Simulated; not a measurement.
# RhTi, PBE: a self-consistent calculation at fixed positions

Program: an electronic-structure code (development build), plane waves with its own PAW datasets. The system is an isolated atom, molecule or cluster in a periodic box.

## Input

Lengths are in Å, energies in eV and positions fractional. Keys for the starting density, mixing and convergence are left out.

```yaml
crystal:
  lattice:
    - [12.074045, 0.0, 0.0]
    - [0.0, 9.982892, 0.0]
    - [0.0, 0.0, 13.627414]
  atoms:
    - { symbol: Rh, position: [0.601520167, 0.519945369, 0.652310916], spin: 3.0 }
    - { symbol: Ti, position: [0.398479833, 0.480054631, 0.347689084], spin: -2.0 }
kpoints:
  mp_grid: { grid: [1, 1, 1], shift: [0.0, 0.0, 0.0] }
magnetization:
  spin_polarized: true
scf:
  occupations: { method: fermi_dirac }
hamiltonian:
  pseudopotentials: { kind: paw }
  xc: pbe
basis:
  ecutwfc: 420
```

## Result

- Free energy: -8892.0164 eV per cell, -4446.0082 eV per atom (its zero depends on the PAW datasets)
- Energy extrapolated to zero smearing: -8891.9184 eV per cell
- Valence electrons: 29
- k-points at the start of the run: 1
- Spin: collinear
- Total spin moment of the cell: about -1.0 μB

Electrons near each atom are the smooth valence density's integral over a sphere (radii in Å: Rh 1.40, Ti 1.40). The spheres may overlap, only waves up to 11 Å⁻¹ are summed, and the values aren't ionic charges. The spin moments are the program's own, from other spheres that don't overlap.

| Atom | Electrons | Spin moment, μB |
|---|---|---|
| Rh 1 | 15.65 | 2.36 |
| Ti 2 | 10.50 | -3.25 |

Long-wave Fourier components of the smooth valence density, as its integral over the cell times exp(-iG·r), in electrons:

| h k l | d, Å | Re | Im |
|---|---|---|---|
| 0 0 1 | 13.627 | -16.3 | 4.29 |
| 1 0 0 | 12.074 | -22.5 | 3.11 |
| 0 1 0 | 9.983 | -27.3 | 0.65 |
| 1 0 1 | 9.037 | -0.58 | -5.13 |
| 1 0 -1 | 9.037 | 25.8 | 1.60 |
| 0 1 1 | 8.053 | 12.6 | -4.46 |
| 0 1 -1 | 8.053 | 18.0 | 3.73 |
| 1 1 0 | 7.694 | 19.2 | -3.47 |
| 1 -1 0 | 7.694 | 23.1 | -2.46 |
| 0 0 2 | 6.814 | -8.65 | -4.66 |
| 1 1 1 | 6.700 | 3.78 | 4.87 |
| 1 1 -1 | 6.700 | -25.4 | -0.94 |
| 1 -1 1 | 6.700 | -2.66 | 4.90 |
| 1 -1 -1 | 6.700 | -23.3 | -2.10 |

This state isn't known to be the ground state.
